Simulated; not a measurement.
# Ce, r2SCAN: a self-consistent calculation at fixed positions

Program: an electronic-structure code (development build), plane waves with its own PAW datasets. The cell is a known structure type with other elements put in, at an estimated volume. It was generated, and needn't be a real material.

## Input

Lengths are in Å, energies in eV and positions fractional. Keys for the starting density, mixing and convergence are left out.

```yaml
crystal:
  lattice:
    - [-2.096999, 2.096999, 2.096999]
    - [2.096999, -2.096999, 2.096999]
    - [2.096999, 2.096999, -2.096999]
  atoms:
    - { symbol: Ce, position: [0.0, 0.0, 0.0] }
kpoints:
  mp_grid: { grid: [6, 6, 6], shift: [0.0, 0.0, 0.0] }
magnetization:
  spin_polarized: false
scf:
  occupations: { method: fermi_dirac }
  lower_state_search: standard
hamiltonian:
  pseudopotentials: { kind: paw }
  xc: r2scan
basis:
  ecutwfc: 500
```

## Result

- Free energy: -6589.2650 eV per cell, -6589.2650 eV per atom (its zero depends on the PAW datasets)
- Energy extrapolated to zero smearing: -6589.1585 eV per cell
- Valence electrons: 12
- k-points at the start of the run: 16
- Spin: not polarised

Electrons near each atom are the smooth valence density's integral over a sphere (radii in Å: Ce 1.40). The spheres may overlap, only waves up to 11 Å⁻¹ are summed, and the values aren't ionic charges.

| Atom | Electrons |
|---|---|
| Ce 1 | 9.30 |

Long-wave Fourier components of the smooth valence density, as its integral over the cell times exp(-iG·r), in electrons:

| h k l | d, Å | Re | Im |
|---|---|---|---|
| 0 0 1 | 2.966 | 4.38 | 0.00 |
| 0 1 0 | 2.966 | 4.38 | 0.00 |
| 0 1 -1 | 2.966 | 4.38 | 0.00 |
| 1 0 0 | 2.966 | 4.38 | 0.00 |
| 1 0 -1 | 2.966 | 4.38 | 0.00 |
| 1 -1 0 | 2.966 | 4.38 | 0.00 |
| 1 1 -1 | 2.097 | 1.95 | 0.00 |
| 1 -1 1 | 2.097 | 1.95 | 0.00 |
| 1 -1 -1 | 2.097 | 1.95 | 0.00 |
| 0 2 -1 | 1.712 | 0.50 | 0.00 |
| 1 1 0 | 1.712 | 0.50 | 0.00 |
| 1 1 -2 | 1.712 | 0.50 | 0.00 |
| 2 0 -1 | 1.712 | 0.50 | 0.00 |
| 2 -1 0 | 1.712 | 0.50 | 0.00 |

This state isn't known to be the ground state.
